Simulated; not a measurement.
# Co7S3Nd3, r2SCAN: a self-consistent calculation at fixed positions

Program: an electronic-structure code (development build), plane waves with its own PAW datasets. The cell is a stack of two films. It was generated, and needn't be a real material.

## Input

Lengths are in Å, energies in eV and positions fractional. Keys for the starting density, mixing and convergence are left out.

```yaml
crystal:
  lattice:
    - [3.222185, 0.021057, 0.030989]
    - [-1.629329, -2.853375, -0.038176]
    - [0.224924, 0.190093, 23.598533]
  atoms:
    - { symbol: Co, position: [0.898618, 0.710054, 0.028563] }
    - { symbol: Co, position: [0.268448, 0.424978, 0.074575] }
    - { symbol: Co, position: [0.526008, 0.055906, 0.126528] }
    - { symbol: Co, position: [0.953245, 0.776879, 0.184679] }
    - { symbol: Co, position: [0.19362, 0.3767, 0.236852] }
    - { symbol: Co, position: [0.572083, 0.047573, 0.289091] }
    - { symbol: Co, position: [0.899636, 0.736921, 0.337424] }
    - { symbol: S, position: [0.264193, 0.305391, 0.540487] }
    - { symbol: S, position: [0.627803, 0.068444, 0.742403] }
    - { symbol: S, position: [0.990669, 0.707046, 0.949179] }
    - { symbol: Nd, position: [0.52956, 0.983739, 0.426145] }
    - { symbol: Nd, position: [0.940967, 0.679756, 0.633865] }
    - { symbol: Nd, position: [0.298802, 0.336763, 0.848435] }
kpoints:
  mp_grid: { grid: [6, 6, 1], shift: [0.5, 0.0, 0.0] }
magnetization:
  spin_polarized: false
scf:
  occupations: { method: gaussian, width: 0.1938 }
  lower_state_search: standard
hamiltonian:
  pseudopotentials: { kind: paw }
  xc: r2scan
basis:
  ecutwfc: 500
```

## Result

- Free energy: -60661.1939 eV per cell, -4666.2457 eV per atom (its zero depends on the PAW datasets)
- Energy extrapolated to zero smearing: -60660.7955 eV per cell
- Valence electrons: 179
- k-points at the start of the run: 18
- Spin: not polarised

Electrons near each atom are the smooth valence density's integral over a sphere (radii in Å: Co 1.39, S 1.32, Nd 1.40). The spheres may overlap, only waves up to 11 Å⁻¹ are summed, and the values aren't ionic charges.

| Atom | Electrons |
|---|---|
| Co 1 | 17.54 |
| Co 2 | 17.46 |
| Co 3 | 17.19 |
| Co 4 | 17.22 |
| Co 5 | 17.29 |
| Co 6 | 17.37 |
| Co 7 | 17.02 |
| S 8 | 5.27 |
| S 9 | 5.19 |
| S 10 | 5.65 |
| Nd 11 | 11.74 |
| Nd 12 | 11.68 |
| Nd 13 | 11.67 |

Long-wave Fourier components of the smooth valence density, as its integral over the cell times exp(-iG·r), in electrons:

| h k l | d, Å | Re | Im |
|---|---|---|---|
| 0 0 1 | 23.593 | 24.8 | -61.3 |
| 0 0 2 | 11.796 | -18.9 | -18.1 |
| 0 0 3 | 7.864 | 8.61 | -2.29 |
| 0 0 4 | 5.898 | -9.30 | -21.9 |
| 0 0 5 | 4.719 | -1.99 | -22.1 |
| 0 0 6 | 3.932 | 2.44 | -1.60 |
| 0 0 7 | 3.370 | 1.97 | -12.5 |
| 0 0 8 | 2.949 | -6.19 | 0.06 |
| 0 1 0 | 2.842 | 2.60 | 14.1 |
| 0 1 -1 | 2.827 | -19.5 | 11.3 |
| 1 -1 0 | 2.818 | 3.36 | -15.5 |
| 0 1 1 | 2.817 | -4.93 | -12.3 |
| 1 -1 1 | 2.806 | 9.21 | 4.65 |
| 1 -1 -1 | 2.790 | 11.7 | -7.72 |

This state isn't known to be the ground state.
